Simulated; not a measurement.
# Cl6Sr2GdRe, a composed functional: a self-consistent calculation at fixed positions

Program: an electronic-structure code (development build), plane waves with its own PAW datasets. The cell is a known structure type with other elements put in, at an estimated volume. It was generated, and needn't be a real material.

## Input

Lengths are in Å, energies in eV and positions fractional. Keys for the starting density, mixing and convergence are left out.

```yaml
crystal:
  lattice:
    - [0.0, 4.91592593, 4.91592593]
    - [4.91592593, 0.0, 4.91592593]
    - [4.91592593, 4.91592593, 0.0]
  atoms:
    - { symbol: Cl, position: [0.75, 0.25, 0.25] }
    - { symbol: Cl, position: [0.25, 0.75, 0.25] }
    - { symbol: Cl, position: [0.25, 0.75, 0.75] }
    - { symbol: Cl, position: [0.75, 0.25, 0.75] }
    - { symbol: Cl, position: [0.25, 0.25, 0.75] }
    - { symbol: Cl, position: [0.75, 0.75, 0.25] }
    - { symbol: Sr, position: [0.25, 0.25, 0.25] }
    - { symbol: Sr, position: [0.75, 0.75, 0.75] }
    - { symbol: Gd, position: [0.5, 0.5, 0.5] }
    - { symbol: Re, position: [0.0, 0.0, 0.0] }
kpoints:
  mp_grid: { grid: [3, 3, 3], shift: [0.0, 0.0, 0.0] }
magnetization:
  spin_polarized: false
scf:
  occupations: { method: fermi_dirac }
  lower_state_search: "off"
hamiltonian:
  pseudopotentials: { kind: paw }
  xc: { exchange: { pbe: 0.16, rpw86: 0.84 }, correlation: lda }
basis:
  ecutwfc: 420
```

## Result

- Free energy: -34382.3591 eV per cell, -3438.2359 eV per atom (its zero depends on the PAW datasets)
- Energy extrapolated to zero smearing: -34382.1566 eV per cell
- Valence electrons: 95
- k-points at the start of the run: 4
- Spin: not polarised

Electrons near each atom are the smooth valence density's integral over a sphere (radii in Å: Cl 1.28, Sr 1.40, Gd 1.40, Re 1.40). The spheres may overlap, only waves up to 11 Å⁻¹ are summed, and the values aren't ionic charges.

| Atom | Electrons |
|---|---|
| Cl 1 | 6.43 |
| Cl 2 | 6.43 |
| Cl 3 | 6.43 |
| Cl 4 | 6.43 |
| Cl 5 | 6.43 |
| Cl 6 | 6.43 |
| Sr 7 | 7.92 |
| Sr 8 | 7.92 |
| Gd 9 | 16.42 |
| Re 10 | 13.72 |

Long-wave Fourier components of the smooth valence density, as its integral over the cell times exp(-iG·r), in electrons:

| h k l | d, Å | Re | Im |
|---|---|---|---|
| 1 1 1 | 5.676 | -2.57 | 0.00 |
| 0 0 1 | 5.676 | -2.57 | 0.00 |
| 0 1 0 | 5.676 | -2.57 | 0.00 |
| 1 0 0 | 5.676 | -2.57 | 0.00 |
| 0 1 1 | 4.916 | 23.3 | 0.00 |
| 1 0 1 | 4.916 | 23.3 | 0.00 |
| 1 1 0 | 4.916 | 23.3 | 0.00 |
| 0 1 -1 | 3.476 | 23.6 | 0.00 |
| 1 0 -1 | 3.476 | 23.6 | 0.00 |
| 1 1 2 | 3.476 | 23.6 | 0.00 |
| 1 2 1 | 3.476 | 23.6 | 0.00 |
| 1 -1 0 | 3.476 | 23.6 | 0.00 |
| 2 1 1 | 3.476 | 23.6 | 0.00 |
| 0 2 1 | 2.964 | -2.32 | 0.00 |

A later search on this cell and these settings reached a state 18 meV per atom lower, so the state above isn't the ground state.
